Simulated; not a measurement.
# Ce4Sb4Au4, PBE: a self-consistent calculation at fixed positions

Program: an electronic-structure code (development build), plane waves with its own PAW datasets. The cell is strained, with displaced atoms. It was generated, and needn't be a real material.

## Input

Lengths are in Å, energies in eV and positions fractional. Keys for the starting density, mixing and convergence are left out.

```yaml
crystal:
  lattice:
    - [4.904479, 0.097959, 0.132952]
    - [-2.367399, 3.900125, -0.029647]
    - [0.479326, 0.153319, 16.361572]
  atoms:
    - { symbol: Ce, position: [0.007266, 0.993994, 0.998997] }
    - { symbol: Ce, position: [0.994622, 0.032885, 0.501365] }
    - { symbol: Sb, position: [0.327106, 0.670755, 0.11048] }
    - { symbol: Sb, position: [0.647887, 0.302322, 0.606803] }
    - { symbol: Sb, position: [0.320922, 0.679901, 0.385792] }
    - { symbol: Sb, position: [0.665619, 0.322056, 0.888557] }
    - { symbol: Au, position: [0.673786, 0.344455, 0.158889] }
    - { symbol: Au, position: [0.339378, 0.68049, 0.663407] }
    - { symbol: Au, position: [0.639894, 0.318648, 0.34652] }
    - { symbol: Au, position: [0.319578, 0.655274, 0.843833] }
    - { symbol: Ce, position: [0.012242, 0.035117, 0.251352] }
    - { symbol: Ce, position: [0.992267, 0.979628, 0.75853] }
kpoints:
  mp_grid: { grid: [4, 5, 2], shift: [0.0, 0.0, 0.0] }
magnetization:
  spin_polarized: false
scf:
  occupations: { method: fermi_dirac }
  lower_state_search: "off"
hamiltonian:
  pseudopotentials: { kind: paw }
  xc: pbe
basis:
  ecutwfc: 420
```

## Result

- Free energy: -104847.0150 eV per cell, -8737.2512 eV per atom (its zero depends on the PAW datasets)
- Energy extrapolated to zero smearing: -104846.4556 eV per cell
- Valence electrons: 184
- k-points at the start of the run: 22
- Spin: not polarised

Electrons near each atom are the smooth valence density's integral over a sphere (radii in Å: Ce 1.40, Sb 1.40, Au 1.40). The spheres may overlap, only waves up to 11 Å⁻¹ are summed, and the values aren't ionic charges.

| Atom | Electrons |
|---|---|
| Ce 1 | 9.28 |
| Ce 2 | 9.29 |
| Sb 3 | 13.18 |
| Sb 4 | 13.22 |
| Sb 5 | 13.24 |
| Sb 6 | 13.22 |
| Au 7 | 17.88 |
| Au 8 | 17.91 |
| Au 9 | 17.93 |
| Au 10 | 17.93 |
| Ce 11 | 9.29 |
| Ce 12 | 9.31 |

Long-wave Fourier components of the smooth valence density, as its integral over the cell times exp(-iG·r), in electrons:

| h k l | d, Å | Re | Im |
|---|---|---|---|
| 0 0 1 | 16.341 | 0.66 | 0.16 |
| 0 0 2 | 8.170 | -18.7 | 2.63 |
| 0 0 3 | 5.447 | -1.44 | -0.93 |
| 1 0 0 | 4.238 | -24.5 | -3.09 |
| 1 0 1 | 4.161 | 19.4 | -0.18 |
| 1 -1 0 | 4.086 | -26.9 | -0.23 |
| 0 0 4 | 4.085 | -52.6 | -0.85 |
| 1 0 -1 | 4.046 | -13.1 | -0.84 |
| 1 -1 1 | 4.000 | -16.5 | -1.44 |
| 0 1 0 | 3.946 | -20.0 | -2.48 |
| 1 -1 -1 | 3.929 | 18.4 | 0.74 |
| 1 0 2 | 3.853 | 9.62 | 2.68 |
| 0 1 1 | 3.851 | -21.5 | 4.09 |
| 0 1 -1 | 3.821 | 15.2 | 1.87 |

This state isn't known to be the ground state.
